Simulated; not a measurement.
# Tl2IBeO4, r2SCAN: a self-consistent calculation at fixed positions

Program: an electronic-structure code (development build), plane waves with its own PAW datasets. The cell is a known structure type with other elements put in, at an estimated volume. It was generated, and needn't be a real material.

## Input

Lengths are in Å, energies in eV and positions fractional. Keys for the starting density, mixing and convergence are left out.

```yaml
crystal:
  lattice:
    - [3.677624, 0.0, 0.0]
    - [0.0, 3.677624, 0.0]
    - [0.0, 0.0, 9.00316]
  atoms:
    - { symbol: Tl, position: [0.5, 0.5, 0.7409] }
    - { symbol: Tl, position: [0.5, 0.5, 0.2591] }
    - { symbol: I, position: [0.0, 0.0, 0.5] }
    - { symbol: Be, position: [0.0, 0.0, 0.0] }
    - { symbol: O, position: [0.5, 0.0, 0.857] }
    - { symbol: O, position: [0.0, 0.5, 0.857] }
    - { symbol: O, position: [0.5, 0.0, 0.143] }
    - { symbol: O, position: [0.0, 0.5, 0.143] }
kpoints:
  mp_grid: { grid: [5, 5, 2], shift: [0.0, 0.0, 0.0] }
magnetization:
  spin_polarized: false
scf:
  occupations: { method: fermi_dirac }
  lower_state_search: "off"
hamiltonian:
  pseudopotentials: { kind: paw }
  xc: r2scan
total_charge: 1
basis:
  ecutwfc: 500
```

## Result

- Free energy: -32812.3251 eV per cell, -4101.5406 eV per atom (its zero depends on the PAW datasets)
- Energy extrapolated to zero smearing: -32812.2261 eV per cell
- Valence electrons: 68
- k-points at the start of the run: 12
- Spin: not polarised

Electrons near each atom are the smooth valence density's integral over a sphere (radii in Å: Tl 1.40, I 1.40, Be 1.31, O 0.95). The spheres may overlap, only waves up to 11 Å⁻¹ are summed, and the values aren't ionic charges.

| Atom | Electrons |
|---|---|
| Tl 1 | 11.38 |
| Tl 2 | 11.38 |
| I 3 | 14.98 |
| Be 4 | 1.11 |
| O 5 | 5.54 |
| O 6 | 5.54 |
| O 7 | 5.54 |
| O 8 | 5.54 |

Long-wave Fourier components of the smooth valence density, as its integral over the cell times exp(-iG·r), in electrons:

| h k l | d, Å | Re | Im |
|---|---|---|---|
| 0 0 1 | 9.003 | -0.98 | 0.00 |
| 0 0 2 | 4.502 | -9.47 | 0.00 |
| 0 1 0 | 3.678 | -3.99 | 0.00 |
| 1 0 0 | 3.678 | -3.99 | 0.00 |
| 0 1 1 | 3.405 | -9.73 | 0.00 |
| 0 1 -1 | 3.405 | -9.73 | 0.00 |
| 1 0 1 | 3.405 | -9.73 | 0.00 |
| 1 0 -1 | 3.405 | -9.73 | 0.00 |
| 0 0 3 | 3.001 | -23.4 | 0.00 |
| 0 1 2 | 2.848 | 22.8 | 0.00 |
| 0 1 -2 | 2.848 | 22.8 | 0.00 |
| 1 0 2 | 2.848 | 22.8 | 0.00 |
| 1 0 -2 | 2.848 | 22.8 | 0.00 |
| 1 1 0 | 2.600 | 4.65 | 0.00 |

This state isn't known to be the ground state.
